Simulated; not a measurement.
# Na2C4Ag2N4, PBE: a self-consistent calculation at fixed positions

Program: an electronic-structure code (development build), plane waves with its own PAW datasets. The cell is strained, with displaced atoms. It was generated, and needn't be a real material.

## Input

Lengths are in Å, energies in eV and positions fractional. Keys for the starting density, mixing and convergence are left out.

```yaml
crystal:
  lattice:
    - [0.03355, 3.723181, 0.003506]
    - [3.317289, -1.831874, 0.073597]
    - [0.232066, -0.01077, -17.605167]
  atoms:
    - { symbol: Na, position: [0.967641, 0.003102, 0.24909] }
    - { symbol: Na, position: [0.025755, 0.000732, 0.748961] }
    - { symbol: C, position: [0.834694, 0.399492, 0.894019] }
    - { symbol: C, position: [0.409928, 0.591806, 0.607775] }
    - { symbol: C, position: [0.188179, 0.594889, 0.104927] }
    - { symbol: C, position: [0.577628, 0.380682, 0.392683] }
    - { symbol: Ag, position: [0.480085, 0.480087, 0.499202] }
    - { symbol: Ag, position: [0.987144, 0.483567, 0.999455] }
    - { symbol: "N", position: [0.684959, 0.3336, 0.82627] }
    - { symbol: "N", position: [0.364365, 0.677526, 0.677092] }
    - { symbol: "N", position: [0.306302, 0.661784, 0.174311] }
    - { symbol: "N", position: [0.634709, 0.333672, 0.32594] }
kpoints:
  mp_grid: { grid: [6, 5, 1], shift: [0.0, 0.5, 0.0] }
magnetization:
  spin_polarized: false
scf:
  occupations: { method: fermi_dirac }
  lower_state_search: "off"
hamiltonian:
  pseudopotentials: { kind: paw }
  xc: pbe
basis:
  ecutwfc: 420
```

## Result

- Free energy: -20691.2348 eV per cell, -1724.2696 eV per atom (its zero depends on the PAW datasets)
- Energy extrapolated to zero smearing: -20691.2348 eV per cell
- Valence electrons: 92
- k-points at the start of the run: 16
- Spin: not polarised

Electrons near each atom are the smooth valence density's integral over a sphere (radii in Å: Na 1.40, C 1.06, Ag 1.40, N 1.02). The spheres may overlap, only waves up to 11 Å⁻¹ are summed, and the values aren't ionic charges.

| Atom | Electrons |
|---|---|
| Na 1 | 8.24 |
| Na 2 | 8.26 |
| C 3 | 4.24 |
| C 4 | 4.16 |
| C 5 | 4.23 |
| C 6 | 4.43 |
| Ag 7 | 18.31 |
| Ag 8 | 18.41 |
| N 9 | 5.03 |
| N 10 | 5.02 |
| N 11 | 5.05 |
| N 12 | 5.18 |

Long-wave Fourier components of the smooth valence density, as its integral over the cell times exp(-iG·r), in electrons:

| h k l | d, Å | Re | Im |
|---|---|---|---|
| 0 0 1 | 17.606 | 0.15 | 0.04 |
| 0 0 2 | 8.803 | 11.0 | 0.24 |
| 0 0 3 | 5.869 | 0.20 | -0.32 |
| 0 0 4 | 4.402 | 29.9 | 0.98 |
| 0 0 5 | 3.521 | -0.35 | 0.00 |
| 0 1 0 | 3.334 | -28.2 | -3.61 |
| 0 1 -1 | 3.282 | 0.10 | 0.32 |
| 1 0 0 | 3.276 | 4.02 | -0.71 |
| 0 1 1 | 3.271 | -0.80 | 0.66 |
| 1 -1 0 | 3.226 | 4.17 | 0.84 |
| 1 0 -1 | 3.224 | 31.9 | 2.37 |
| 1 0 1 | 3.217 | 32.4 | 2.89 |
| 1 -1 1 | 3.175 | -31.4 | 0.59 |
| 1 -1 -1 | 3.171 | -32.0 | 0.97 |

This state isn't known to be the ground state.
